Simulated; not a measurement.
# DyPd3B, PBE +U: a self-consistent calculation at fixed positions

Program: an electronic-structure code (development build), plane waves with its own PAW datasets. The cell matches entry 1511090 of the Crystallography Open Database, at 1.021 times its volume per atom.

## Input

Lengths are in Å, energies in eV and positions fractional. Keys for the starting density, mixing and convergence are left out.

```yaml
crystal:
  lattice:
    - [4.16129551, 0.0, 0.0]
    - [0.0, 4.16129551, 0.0]
    - [0.0, 0.0, 4.16129551]
  atoms:
    - { symbol: Dy, position: [0.0, 0.0, 0.0], spin: 5.0 }
    - { symbol: Pd, position: [0.0, 0.5, 0.5], spin: 1.0 }
    - { symbol: Pd, position: [0.5, 0.0, 0.5], spin: 1.0 }
    - { symbol: Pd, position: [0.5, 0.5, 0.0], spin: 1.0 }
    - { symbol: B, position: [0.5, 0.5, 0.5] }
kpoints:
  mp_grid: { grid: [4, 4, 4], shift: [0.5, 0.5, 0.5] }
magnetization:
  spin_polarized: true
scf:
  occupations: { method: fermi_dirac, width: 0.0125 }
hamiltonian:
  pseudopotentials: { kind: paw }
  xc: pbe
  hubbard:
    projectors: atomic
    sites:
      - { species: Dy, l: f, u: 3.03, j: 0.94 }
      - { species: Pd, l: d, u: 1.74, j: 0.83 }
basis:
  ecutwfc: 420
```

## Result

- Free energy: -31682.3548 eV per cell, -6336.4710 eV per atom (its zero depends on the PAW datasets)
- Energy extrapolated to zero smearing: -31682.3537 eV per cell
- Valence electrons: 77
- k-points at the start of the run: 32 (the crystal's symmetry wasn't imposed)
- Spin: collinear
- Total spin moment of the cell: about 4.3 μB

Electrons near each atom are the smooth valence density's integral over a sphere (radii in Å: Dy 1.40, Pd 1.40, B 1.15). The spheres may overlap, only waves up to 11 Å⁻¹ are summed, and the values aren't ionic charges. The spin moments are the program's own, from other spheres that don't overlap.

| Atom | Electrons | Spin moment, μB |
|---|---|---|
| Dy 1 | 18.04 | 4.33 |
| Pd 2 | 17.66 | -0.02 |
| Pd 3 | 17.66 | -0.02 |
| Pd 4 | 17.66 | -0.02 |
| B 5 | 3.41 | -0.01 |

Long-wave Fourier components of the smooth valence density, as its integral over the cell times exp(-iG·r), in electrons:

| h k l | d, Å | Re | Im |
|---|---|---|---|
| 0 0 1 | 4.161 | -0.86 | 0.00 |
| 0 1 0 | 4.161 | -0.86 | 0.00 |
| 1 0 0 | 4.161 | -0.86 | 0.00 |
| 0 1 1 | 2.942 | 2.33 | 0.00 |
| 0 1 -1 | 2.942 | 2.34 | 0.00 |
| 1 0 1 | 2.942 | 2.33 | 0.00 |
| 1 0 -1 | 2.942 | 2.33 | 0.00 |
| 1 1 0 | 2.942 | 2.33 | 0.00 |
| 1 -1 0 | 2.942 | 2.33 | 0.00 |
| 1 1 1 | 2.402 | 37.9 | 0.00 |
| 1 1 -1 | 2.402 | 37.9 | 0.00 |
| 1 -1 1 | 2.402 | 37.9 | 0.00 |
| 1 -1 -1 | 2.402 | 37.9 | 0.00 |
| 0 0 2 | 2.081 | 33.1 | 0.00 |

This state isn't known to be the ground state. An open f shell has many self-consistent states, and a run often ends in a higher one.
